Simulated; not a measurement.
# Sm2Zn2Sn2, r2SCAN +U with spin-orbit coupling: a self-consistent calculation at fixed positions

Program: an electronic-structure code (development build), plane waves with its own PAW datasets. The cell is a known structure type with other elements put in, at an estimated volume. It was generated, and needn't be a real material.

## Input

Lengths are in Å, energies in eV and positions fractional. Keys for the starting density, mixing and convergence are left out.

```yaml
crystal:
  lattice:
    - [2.428805, 4.206812, 0.0]
    - [-2.428805, 4.206812, 0.0]
    - [0.0, 0.0, 7.811464]
  atoms:
    - { symbol: Sm, position: [0.0, 0.0, 0.25] }
    - { symbol: Sm, position: [0.0, 0.0, 0.75] }
    - { symbol: Zn, position: [0.3333, 0.3334, 0.0619] }
    - { symbol: Zn, position: [0.6666, 0.6667, 0.5619] }
    - { symbol: Sn, position: [0.3333, 0.3334, 0.4778] }
    - { symbol: Sn, position: [0.6666, 0.6667, 0.9778] }
kpoints:
  mp_grid: { grid: [4, 4, 3], shift: [0.0, 0.0, 0.5] }
magnetization:
  noncollinear: true
  spin_orbit: true
scf:
  occupations: { method: methfessel_paxton, width: 0.017 }
hamiltonian:
  pseudopotentials: { kind: paw_fr }
  xc: r2scan
  hubbard:
    projectors: all-electron-ortho-atomic
    sites: [{ species: Sm, l: f, u_eff: 3.63 }]
basis:
  ecutwfc: 500
```

## Result

- Free energy: -35178.2001 eV per cell, -5863.0333 eV per atom (its zero depends on the PAW datasets)
- Energy extrapolated to zero smearing: -35178.2000 eV per cell
- Valence electrons: 84
- k-points at the start of the run: 17
- Spin: spinor wavefunctions, with every site's spin moment under 0.01 μB

Electrons near each atom are the smooth valence density's integral over a sphere (radii in Å: Sm 1.40, Zn 1.40, Sn 1.40). The spheres may overlap, only waves up to 11 Å⁻¹ are summed, and the values aren't ionic charges.

| Atom | Electrons |
|---|---|
| Sm 1 | 13.77 |
| Sm 2 | 13.77 |
| Zn 3 | 11.14 |
| Zn 4 | 11.14 |
| Sn 5 | 12.28 |
| Sn 6 | 12.28 |

Eigenvalues of the Hubbard occupation matrices (spin and orbital together):

- Sm 1 4f: 0.00 0.00 0.00 0.00 0.00 0.00 0.00 0.00 0.97 0.97 0.98 0.98 0.98 0.98
- Sm 2 4f: 0.00 0.00 0.00 0.00 0.00 0.00 0.00 0.00 0.97 0.97 0.98 0.98 0.98 0.98

Long-wave Fourier components of the smooth valence density, as its integral over the cell times exp(-iG·r), in electrons:

| h k l | d, Å | Re | Im |
|---|---|---|---|
| 1 0 0 | 4.207 | 2.35 | -0.01 |
| 0 1 0 | 4.207 | 2.35 | 0.01 |
| 1 1 0 | 4.207 | 2.36 | 0.00 |
| 0 0 2 | 3.906 | 11.1 | -8.00 |
| 1 0 1 | 3.704 | -8.53 | 1.51 |
| 1 0 -1 | 3.704 | 8.53 | 1.52 |
| 0 1 1 | 3.704 | -8.53 | 1.52 |
| 0 1 -1 | 3.704 | 8.53 | 1.51 |
| 1 1 1 | 3.704 | 8.55 | -1.49 |
| 1 1 -1 | 3.704 | -8.55 | -1.49 |
| 1 0 2 | 2.862 | -30.1 | 3.60 |
| 1 0 -2 | 2.862 | -30.1 | -3.60 |
| 0 1 2 | 2.862 | -30.1 | 3.60 |
| 0 1 -2 | 2.862 | -30.1 | -3.60 |

A later search on this cell and these settings reached a state 1700 meV per atom lower, so the state above isn't the ground state. An open f shell has many self-consistent states, and a run often ends in a higher one.
